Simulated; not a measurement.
# YbIr4O8, r2SCAN +U: a self-consistent calculation at fixed positions

Program: an electronic-structure code (development build), plane waves with its own PAW datasets. The cell is a known structure type with other elements put in, then strained and with its atoms displaced. It was generated, and needn't be a real material.

## Input

Lengths are in Å, energies in eV and positions fractional. Keys for the starting density, mixing and convergence are left out.

```yaml
crystal:
  lattice:
    - [-0.010006, 0.01578, 2.897463]
    - [4.79744, -4.81387, 1.407595]
    - [4.686595, 4.693019, -1.43952]
  atoms:
    - { symbol: Yb, position: [0.504775, 0.003625, 0.0061], spin: 1.0 }
    - { symbol: Ir, position: [0.16007, 0.186104, 0.521311], spin: -1.0 }
    - { symbol: Ir, position: [0.358906, 0.484075, 0.164756], spin: -1.0 }
    - { symbol: Ir, position: [0.839652, 0.807099, 0.479937], spin: 1.0 }
    - { symbol: Ir, position: [0.643005, 0.519484, 0.823365], spin: 1.0 }
    - { symbol: O, position: [0.573269, 0.284983, 0.397114] }
    - { symbol: O, position: [0.822962, 0.614487, 0.299992] }
    - { symbol: O, position: [0.475453, 0.705879, 0.62134] }
    - { symbol: O, position: [0.152939, 0.383526, 0.696158] }
    - { symbol: O, position: [0.796345, 0.054487, 0.648399] }
    - { symbol: O, position: [0.856217, 0.361283, 0.049295] }
    - { symbol: O, position: [0.182125, 0.959091, 0.354336] }
    - { symbol: O, position: [0.169252, 0.636342, 0.942643] }
kpoints:
  mp_grid: { grid: [6, 3, 3], shift: [0.5, 0.5, 0.5] }
magnetization:
  spin_polarized: true
scf:
  occupations: { method: fermi_dirac, width: 0.0174 }
hamiltonian:
  pseudopotentials: { kind: paw }
  xc: r2scan
  hubbard:
    sites:
      - { species: Yb, l: f, u_eff: 7.33 }
      - { species: O, l: p, u_eff: 1.28 }
    projectors: all-electron-ortho-atomic
basis:
  ecutwfc: 500
```

## Result

- Free energy: -66127.7691 eV per cell, -5086.7515 eV per atom (its zero depends on the PAW datasets)
- Energy extrapolated to zero smearing: -66127.7680 eV per cell
- Valence electrons: 140
- k-points at the start of the run: 27
- Spin: collinear
- Total spin moment of the cell: about -0.2 μB

Electrons near each atom are the smooth valence density's integral over a sphere (radii in Å: Yb 1.40, Ir 1.40, O 0.95). The spheres may overlap, only waves up to 11 Å⁻¹ are summed, and the values aren't ionic charges. The spin moments are the program's own, from other spheres that don't overlap.

| Atom | Electrons | Spin moment, μB |
|---|---|---|
| Yb 1 | 22.09 | -0.04 |
| Ir 2 | 18.24 | -0.19 |
| Ir 3 | 17.86 | 0.06 |
| Ir 4 | 17.63 | 0.11 |
| Ir 5 | 18.07 | 0.00 |
| O 6 | 6.10 | -0.10 |
| O 7 | 6.11 | 0.09 |
| O 8 | 6.10 | 0.05 |
| O 9 | 6.11 | -0.06 |
| O 10 | 6.00 | -0.01 |
| O 11 | 6.17 | 0.02 |
| O 12 | 5.98 | -0.01 |
| O 13 | 6.21 | 0.00 |

Long-wave Fourier components of the smooth valence density, as its integral over the cell times exp(-iG·r), in electrons:

| h k l | d, Å | Re | Im |
|---|---|---|---|
| 0 1 0 | 6.805 | -4.77 | -0.59 |
| 0 0 1 | 6.634 | -2.11 | 0.60 |
| 0 1 -1 | 4.760 | -11.1 | 1.58 |
| 0 1 1 | 4.741 | -10.1 | -1.57 |
| 0 2 0 | 3.402 | 22.3 | -3.10 |
| 0 0 2 | 3.317 | 25.2 | -2.32 |
| 0 2 -1 | 3.033 | 33.1 | 1.18 |
| 0 2 1 | 3.023 | 46.8 | -0.70 |
| 0 1 -2 | 2.986 | 40.5 | -1.23 |
| 0 1 2 | 2.977 | 23.7 | -1.91 |
| 1 0 0 | 2.780 | -13.4 | 1.92 |
| 1 0 -1 | 2.776 | -17.5 | -1.32 |
| 1 1 0 | 2.766 | -12.6 | -0.81 |
| 1 1 -1 | 2.764 | -11.7 | 1.40 |

This state isn't known to be the ground state.
